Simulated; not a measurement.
# Bi2O6Al2, a composed functional: a self-consistent calculation at fixed positions

Program: an electronic-structure code (development build), plane waves with its own PAW datasets. The cell matches entry 4002369 of the Crystallography Open Database, at 0.975 times its volume per atom.

## Input

Lengths are in Å, energies in eV and positions fractional. Keys for the starting density, mixing and convergence are left out.

```yaml
crystal:
  lattice:
    - [2.664757, 4.615489, 0.0]
    - [-2.664757, 4.615489, 0.0]
    - [0.0, -3.076993, 4.42629]
  atoms:
    - { symbol: Bi, position: [0.0, 0.0, 0.0] }
    - { symbol: Bi, position: [0.5, 0.5, 0.5] }
    - { symbol: O, position: [0.4907, 0.4354, 0.8743] }
    - { symbol: O, position: [0.9482, 0.4907, 0.8743] }
    - { symbol: O, position: [0.4354, 0.9482, 0.8743] }
    - { symbol: O, position: [0.4482, 0.9354, 0.3743] }
    - { symbol: O, position: [0.9354, 0.9907, 0.3743] }
    - { symbol: O, position: [0.9907, 0.4482, 0.3743] }
    - { symbol: Al, position: [0.2222, 0.2222, 0.6666] }
    - { symbol: Al, position: [0.7222, 0.7222, 0.1666] }
kpoints:
  mp_grid: { grid: [4, 4, 4], shift: [0.0, 0.0, 0.0] }
magnetization:
  spin_polarized: false
scf:
  occupations: { method: tetrahedron }
  lower_state_search: "off"
hamiltonian:
  pseudopotentials: { kind: paw }
  xc: { exchange: { slater: 0.29, b88: 0.71 }, correlation: lda }
basis:
  ecutwfc: 420
```

## Result

- Free energy: -29325.8817 eV per cell, -2932.5882 eV per atom (its zero depends on the PAW datasets)
- Valence electrons: 72
- k-points at the start of the run: 13
- Spin: not polarised

Electrons near each atom are the smooth valence density's integral over a sphere (radii in Å: Bi 1.40, O 0.95, Al 1.40). The spheres may overlap, only waves up to 11 Å⁻¹ are summed, and the values aren't ionic charges.

| Atom | Electrons |
|---|---|
| Bi 1 | 12.74 |
| Bi 2 | 12.74 |
| O 3 | 5.83 |
| O 4 | 5.83 |
| O 5 | 5.83 |
| O 6 | 5.83 |
| O 7 | 5.83 |
| O 8 | 5.83 |
| Al 9 | 3.94 |
| Al 10 | 3.94 |

Long-wave Fourier components of the smooth valence density, as its integral over the cell times exp(-iG·r), in electrons:

| h k l | d, Å | Re | Im |
|---|---|---|---|
| 1 1 0 | 3.790 | 9.49 | -6.64 |
| 0 1 -1 | 3.790 | 9.49 | 6.64 |
| 1 0 -1 | 3.790 | 9.49 | 6.64 |
| 0 1 1 | 2.695 | 9.42 | -6.14 |
| 1 0 1 | 2.695 | 9.42 | -6.14 |
| 1 1 -2 | 2.695 | 9.42 | 6.14 |
| 1 -1 0 | 2.665 | 5.69 | 0.00 |
| 1 2 -1 | 2.665 | 5.69 | 0.00 |
| 2 1 -1 | 2.665 | 5.69 | 0.00 |
| 1 2 0 | 2.283 | 3.56 | -3.49 |
| 1 2 -2 | 2.283 | -3.56 | -3.49 |
| 1 -1 1 | 2.283 | 3.56 | -3.49 |
| 1 -1 -1 | 2.283 | -3.56 | -3.49 |
| 2 1 0 | 2.283 | -3.56 | 3.49 |

This state isn't known to be the ground state.
